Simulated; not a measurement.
# Cr2O2S3Nd2, PBE: a self-consistent calculation at fixed positions

Program: an electronic-structure code (development build), plane waves with its own PAW datasets. The cell is a crystal's, with a point defect. It was generated, and needn't be a real material.

## Input

Lengths are in Å, energies in eV and positions fractional. Keys for the starting density, mixing and convergence are left out.

```yaml
crystal:
  lattice:
    - [0.034822, 0.024517, 3.600498]
    - [0.076783, -7.711104, -0.052447]
    - [5.5729, -0.023967, 1.854475]
  atoms:
    - { symbol: Cr, position: [0.534526, 0.504889, 0.001495] }
    - { symbol: Cr, position: [0.005286, 0.00137, 0.013821] }
    - { symbol: O, position: [0.857295, 0.932755, 0.333058] }
    - { symbol: O, position: [0.158019, 0.057734, 0.684506] }
    - { symbol: S, position: [0.555086, 0.805444, 0.912109] }
    - { symbol: Nd, position: [0.268101, 0.802608, 0.479059] }
    - { symbol: Nd, position: [0.738244, 0.200332, 0.532924] }
    - { symbol: S, position: [0.848579, 0.533943, 0.248562] }
    - { symbol: S, position: [0.144517, 0.485497, 0.701659] }
kpoints:
  mp_grid: { grid: [5, 3, 3], shift: [0.5, 0.5, 0.0] }
magnetization:
  spin_polarized: false
scf:
  occupations: { method: fermi_dirac }
  lower_state_search: "off"
hamiltonian:
  pseudopotentials: { kind: paw }
  xc: pbe
basis:
  ecutwfc: 420
```

## Result

- Free energy: -25263.5250 eV per cell, -2807.0583 eV per atom (its zero depends on the PAW datasets)
- Energy extrapolated to zero smearing: -25262.9013 eV per cell
- Valence electrons: 86
- k-points at the start of the run: 23
- Spin: not polarised

Electrons near each atom are the smooth valence density's integral over a sphere (radii in Å: Cr 1.40, O 0.95, S 1.32, Nd 1.40). The spheres may overlap, only waves up to 11 Å⁻¹ are summed, and the values aren't ionic charges.

| Atom | Electrons |
|---|---|
| Cr 1 | 13.59 |
| Cr 2 | 13.86 |
| O 3 | 5.80 |
| O 4 | 5.78 |
| S 5 | 5.45 |
| Nd 6 | 11.75 |
| Nd 7 | 11.64 |
| S 8 | 5.51 |
| S 9 | 5.43 |

Long-wave Fourier components of the smooth valence density, as its integral over the cell times exp(-iG·r), in electrons:

| h k l | d, Å | Re | Im |
|---|---|---|---|
| 0 1 0 | 7.710 | 9.59 | 6.17 |
| 0 0 1 | 5.554 | 0.79 | 2.20 |
| 0 1 1 | 4.543 | -2.13 | 3.87 |
| 0 1 -1 | 4.471 | -13.8 | 2.77 |
| 0 2 0 | 3.855 | 19.1 | 1.35 |
| 1 0 1 | 3.444 | 4.77 | 0.90 |
| 1 0 0 | 3.405 | 5.23 | 2.76 |
| 0 2 1 | 3.192 | 29.3 | -2.10 |
| 1 -1 1 | 3.154 | 26.6 | -2.42 |
| 0 2 -1 | 3.142 | 20.0 | 1.76 |
| 1 -1 0 | 3.136 | 10.7 | 0.11 |
| 1 1 1 | 3.135 | 8.66 | -6.53 |
| 1 1 0 | 3.094 | 27.6 | -5.12 |
| 0 0 2 | 2.777 | 20.7 | -1.44 |

This state isn't known to be the ground state.
